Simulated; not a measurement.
# CH4, r2SCAN: a self-consistent calculation at fixed positions

Program: an electronic-structure code (development build), plane waves with its own PAW datasets. The system is an isolated atom, molecule or cluster in a periodic box.

## Input

Lengths are in Å, energies in eV and positions fractional. Keys for the starting density, mixing and convergence are left out.

```yaml
crystal:
  lattice:
    - [12.620458, 0.0, 0.0]
    - [0.0, 12.524393, 0.0]
    - [0.0, 0.0, 12.561152]
  atoms:
    - { symbol: C, position: [0.510676334, 0.495082358, 0.501612842] }
    - { symbol: H, position: [0.491602358, 0.438704579, 0.43742074] }
    - { symbol: H, position: [0.540582933, 0.463094256, 0.56257926] }
    - { symbol: H, position: [0.435365225, 0.536248329, 0.520035391] }
    - { symbol: H, position: [0.564634775, 0.561295421, 0.473329851] }
kpoints:
  mp_grid: { grid: [1, 1, 1], shift: [0.0, 0.0, 0.0] }
magnetization:
  spin_polarized: false
scf:
  occupations: { method: gaussian, width: 0.0169 }
  lower_state_search: "off"
hamiltonian:
  pseudopotentials: { kind: paw }
  xc: r2scan
basis:
  ecutwfc: 500
```

## Result

- Free energy: -316.1690 eV per cell, -63.2338 eV per atom (its zero depends on the PAW datasets)
- Energy extrapolated to zero smearing: -316.1690 eV per cell
- Valence electrons: 8
- k-points at the start of the run: 1
- Spin: not polarised

Electrons near each atom are the smooth valence density's integral over a sphere (radii in Å: C 1.06, H 0.66). The spheres may overlap, only waves up to 11 Å⁻¹ are summed, and the values aren't ionic charges.

| Atom | Electrons |
|---|---|
| C 1 | 4.71 |
| H 2 | 0.86 |
| H 3 | 1.09 |
| H 4 | 0.86 |
| H 5 | 0.83 |

Long-wave Fourier components of the smooth valence density, as its integral over the cell times exp(-iG·r), in electrons:

| h k l | d, Å | Re | Im |
|---|---|---|---|
| 1 0 0 | 12.620 | -7.59 | 0.46 |
| 0 0 1 | 12.561 | -7.62 | 0.00 |
| 0 1 0 | 12.524 | -7.60 | -0.12 |
| 1 0 1 | 8.903 | 7.23 | -0.42 |
| 1 0 -1 | 8.903 | 7.22 | -0.44 |
| 1 1 0 | 8.890 | 7.20 | -0.27 |
| 1 -1 0 | 8.890 | 7.22 | -0.58 |
| 0 1 1 | 8.869 | 7.22 | 0.07 |
| 0 1 -1 | 8.869 | 7.26 | 0.11 |
| 1 1 1 | 7.256 | -6.84 | 0.34 |
| 1 1 -1 | 7.256 | -6.88 | 0.22 |
| 1 -1 1 | 7.256 | -6.91 | 0.48 |
| 1 -1 -1 | 7.256 | -6.85 | 0.56 |
| 2 0 0 | 6.310 | 6.49 | -0.82 |

This state isn't known to be the ground state.
